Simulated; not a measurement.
# K4Br3Cl, PBE: a self-consistent calculation at fixed positions

Program: an electronic-structure code (development build), plane waves with its own PAW datasets. The cell is a known structure type with other elements put in, then strained and with its atoms displaced. It was generated, and needn't be a real material.

## Input

Lengths are in Å, energies in eV and positions fractional. Keys for the starting density, mixing and convergence are left out.

```yaml
crystal:
  lattice:
    - [6.935412, 0.045103, -0.02679]
    - [0.045103, 7.023996, 0.102651]
    - [-0.02679, 0.102651, 6.984034]
  atoms:
    - { symbol: K, position: [0.952767, 0.016116, 0.941081] }
    - { symbol: K, position: [0.465801, 0.487876, 0.987713] }
    - { symbol: K, position: [0.525718, 0.052314, 0.511102] }
    - { symbol: K, position: [0.985548, 0.523097, 0.503172] }
    - { symbol: Br, position: [0.991218, 0.579069, 0.98578] }
    - { symbol: Br, position: [0.972113, 0.95201, 0.511265] }
    - { symbol: Br, position: [0.538986, 0.054517, 0.000868] }
    - { symbol: Cl, position: [0.464296, 0.441371, 0.53012] }
kpoints:
  mp_grid: { grid: [3, 3, 3], shift: [0.5, 0.5, 0.0] }
magnetization:
  spin_polarized: false
scf:
  occupations: { method: fermi_dirac }
  lower_state_search: "off"
hamiltonian:
  pseudopotentials: { kind: paw }
  xc: pbe
basis:
  ecutwfc: 420
```

## Result

- Free energy: -15593.7337 eV per cell, -1949.2167 eV per atom (its zero depends on the PAW datasets)
- Energy extrapolated to zero smearing: -15593.7337 eV per cell
- Valence electrons: 64
- k-points at the start of the run: 14
- Spin: not polarised

Electrons near each atom are the smooth valence density's integral over a sphere (radii in Å: K 1.40, Br 1.40, Cl 1.28). The spheres may overlap, only waves up to 11 Å⁻¹ are summed, and the values aren't ionic charges.

| Atom | Electrons |
|---|---|
| K 1 | 7.85 |
| K 2 | 7.80 |
| K 3 | 7.84 |
| K 4 | 7.80 |
| Br 5 | 6.08 |
| Br 6 | 6.11 |
| Br 7 | 6.11 |
| Cl 8 | 6.21 |

Long-wave Fourier components of the smooth valence density, as its integral over the cell times exp(-iG·r), in electrons:

| h k l | d, Å | Re | Im |
|---|---|---|---|
| 0 1 0 | 7.021 | -0.01 | -2.34 |
| 0 0 1 | 6.982 | -0.64 | 6.26 |
| 1 0 0 | 6.935 | -0.08 | 4.05 |
| 0 1 1 | 5.025 | 0.84 | 2.43 |
| 1 1 0 | 4.967 | 0.65 | 17.9 |
| 1 0 -1 | 4.940 | 0.31 | -0.76 |
| 1 -1 0 | 4.902 | 0.80 | -3.90 |
| 1 0 1 | 4.901 | -0.78 | 1.93 |
| 0 1 -1 | 4.880 | -0.09 | 0.04 |
| 1 1 1 | 4.076 | 6.08 | 2.15 |
| 1 -1 -1 | 4.062 | 6.72 | 1.17 |
| 1 1 -1 | 4.019 | 9.39 | -3.65 |
| 1 -1 1 | 3.963 | 5.94 | 7.01 |
| 0 2 0 | 3.511 | 32.6 | -5.88 |

This state isn't known to be the ground state.
